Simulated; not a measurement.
# NiO2H2, PBEsol +U with spin-orbit coupling: a self-consistent calculation at fixed positions

Program: an electronic-structure code (development build), plane waves with its own PAW datasets. The cell matches entry 1548811 of the Crystallography Open Database, at 0.999 times its volume per atom.

## Input

Lengths are in Å, energies in eV and positions fractional. Keys for the starting density, mixing and convergence are left out.

```yaml
crystal:
  lattice:
    - [3.125882, 0.0, 0.0]
    - [-1.562941, 2.707095, 0.0]
    - [0.0, 0.0, 4.604648]
  atoms:
    - { symbol: Ni, position: [0.0, 0.0, 0.0], spin: 2, spin_axis: [1.0, 0.0, 0.0] }
    - { symbol: O, position: [0.3333, 0.6667, 0.2153] }
    - { symbol: O, position: [0.6667, 0.3333, 0.7847] }
    - { symbol: H, position: [0.3333, 0.6667, 0.4537] }
    - { symbol: H, position: [0.6667, 0.3333, 0.5463] }
kpoints:
  mp_grid: { grid: [7, 7, 4], shift: [0.0, 0.0, 0.5] }
magnetization:
  noncollinear: true
  spin_orbit: true
scf:
  occupations: { method: fermi_dirac }
hamiltonian:
  pseudopotentials: { kind: paw_fr }
  xc: pbesol
  hubbard:
    projectors: all-electron-ortho-atomic
    sites: [{ species: Ni, l: d, u_eff: 2.26 }]
basis:
  ecutwfc: 420
```

## Result

- Free energy: -6956.4706 eV per cell, -1391.2941 eV per atom (its zero depends on the PAW datasets)
- Energy extrapolated to zero smearing: -6956.4705 eV per cell
- Valence electrons: 32
- k-points at the start of the run: 98
- Spin: spinor wavefunctions
- Total spin moment of the cell: about (2.0, 0.0, 0.0) μB

Electrons near each atom are the smooth valence density's integral over a sphere (radii in Å: Ni 1.38, O 0.95, H 0.66). The spheres may overlap, only waves up to 11 Å⁻¹ are summed, and the values aren't ionic charges. The spin moments are the program's own, under a smooth weight round each atom that overlaps its neighbours', so an atom can show some of a neighbour's spin and they needn't add up to the total.

| Atom | Electrons | Spin moment (x, y, z), μB |
|---|---|---|
| Ni 1 | 17.78 | 1.62, 0.00, 0.00 |
| O 2 | 5.73 | 0.27, 0.00, 0.00 |
| O 3 | 5.73 | 0.27, 0.00, 0.00 |
| H 4 | 0.77 | 0.10, 0.00, 0.00 |
| H 5 | 0.77 | 0.10, 0.00, 0.00 |

Eigenvalues of the Hubbard occupation matrices (spin and orbital together):

- Ni 1 3d: 0.19 0.19 0.99 0.99 0.99 0.99 0.99 0.99 1.00 1.00

Long-wave Fourier components of the smooth valence density, as its integral over the cell times exp(-iG·r), in electrons:

| h k l | d, Å | Re | Im |
|---|---|---|---|
| 0 0 1 | 4.605 | 16.6 | 0.00 |
| 0 1 0 | 2.707 | 8.24 | 0.00 |
| 1 0 0 | 2.707 | 8.24 | 0.00 |
| 1 -1 0 | 2.707 | 8.23 | 0.00 |
| 0 1 1 | 2.334 | 17.6 | 0.00 |
| 0 1 -1 | 2.334 | 5.01 | 0.00 |
| 1 0 1 | 2.334 | 5.01 | 0.00 |
| 1 0 -1 | 2.334 | 17.6 | 0.00 |
| 1 -1 1 | 2.334 | 17.6 | 0.00 |
| 1 -1 -1 | 2.334 | 5.01 | 0.00 |
| 0 0 2 | 2.302 | 5.64 | 0.00 |
| 0 1 2 | 1.754 | 12.8 | 0.00 |
| 0 1 -2 | 1.754 | 9.86 | 0.00 |
| 1 0 2 | 1.754 | 9.86 | 0.00 |

This state isn't known to be the ground state.
